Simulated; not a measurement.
# SrBi2O6, r2SCAN: a self-consistent calculation at fixed positions

Program: an electronic-structure code (development build), plane waves with its own PAW datasets. The cell is a slab in vacuum. It was generated, and needn't be a real material.

## Input

Lengths are in Å, energies in eV and positions fractional. Keys for the starting density, mixing and convergence are left out.

```yaml
crystal:
  lattice:
    - [5.603777, 0.0, 0.0]
    - [0.036436, 5.315412, 0.0]
    - [0.0, 0.0, 20.29161679]
  atoms:
    - { symbol: Sr, position: [0.420457, 0.002152, 0.57838289] }
    - { symbol: Bi, position: [0.413962, 0.497198, 0.4188922] }
    - { symbol: Bi, position: [0.918056, 0.502243, 0.49878893] }
    - { symbol: O, position: [0.609943, 0.278951, 0.49137962] }
    - { symbol: O, position: [0.051436, 0.280009, 0.57832166] }
    - { symbol: O, position: [0.093651, 0.283686, 0.42397632] }
    - { symbol: O, position: [0.800719, 0.738882, 0.5811078] }
    - { symbol: O, position: [0.731614, 0.720629, 0.42850934] }
    - { symbol: O, position: [0.242557, 0.732806, 0.48868277] }
kpoints:
  mp_grid: { grid: [3, 4, 1], shift: [0.0, 0.0, 0.0] }
magnetization:
  spin_polarized: false
scf:
  occupations: { method: fermi_dirac }
  lower_state_search: "off"
hamiltonian:
  pseudopotentials: { kind: paw }
  xc: r2scan
efield:
  axis: 3
  dipole_correction: true
basis:
  ecutwfc: 500
```

## Result

- Free energy: -31781.0159 eV per cell, -3531.2240 eV per atom (its zero depends on the PAW datasets)
- Energy extrapolated to zero smearing: -31780.8744 eV per cell
- Valence electrons: 76
- k-points at the start of the run: 7
- Spin: not polarised

Electrons near each atom are the smooth valence density's integral over a sphere (radii in Å: Sr 1.40, Bi 1.40, O 0.95). The spheres may overlap, only waves up to 11 Å⁻¹ are summed, and the values aren't ionic charges.

| Atom | Electrons |
|---|---|
| Sr 1 | 7.96 |
| Bi 2 | 12.87 |
| Bi 3 | 12.96 |
| O 4 | 5.67 |
| O 5 | 5.48 |
| O 6 | 5.56 |
| O 7 | 5.46 |
| O 8 | 5.57 |
| O 9 | 5.64 |

Long-wave Fourier components of the smooth valence density, as its integral over the cell times exp(-iG·r), in electrons:

| h k l | d, Å | Re | Im |
|---|---|---|---|
| 0 0 1 | 20.292 | -69.3 | -3.06 |
| 0 0 2 | 10.146 | 51.5 | 5.45 |
| 0 0 3 | 6.764 | -28.3 | -6.81 |
| 1 0 0 | 5.604 | 0.99 | 0.33 |
| 1 0 1 | 5.402 | -3.87 | 2.77 |
| 1 0 -1 | 5.402 | 0.61 | -4.37 |
| 0 1 0 | 5.315 | -21.1 | 0.04 |
| 0 1 1 | 5.142 | 19.6 | 9.20 |
| 0 1 -1 | 5.142 | 20.0 | -9.36 |
| 0 0 4 | 5.073 | 6.39 | 7.11 |
| 1 0 2 | 4.905 | 6.91 | -4.00 |
| 1 0 -2 | 4.905 | -0.46 | 8.00 |
| 0 1 2 | 4.708 | -16.1 | -15.5 |
| 0 1 -2 | 4.708 | -16.6 | 15.9 |

This state isn't known to be the ground state.
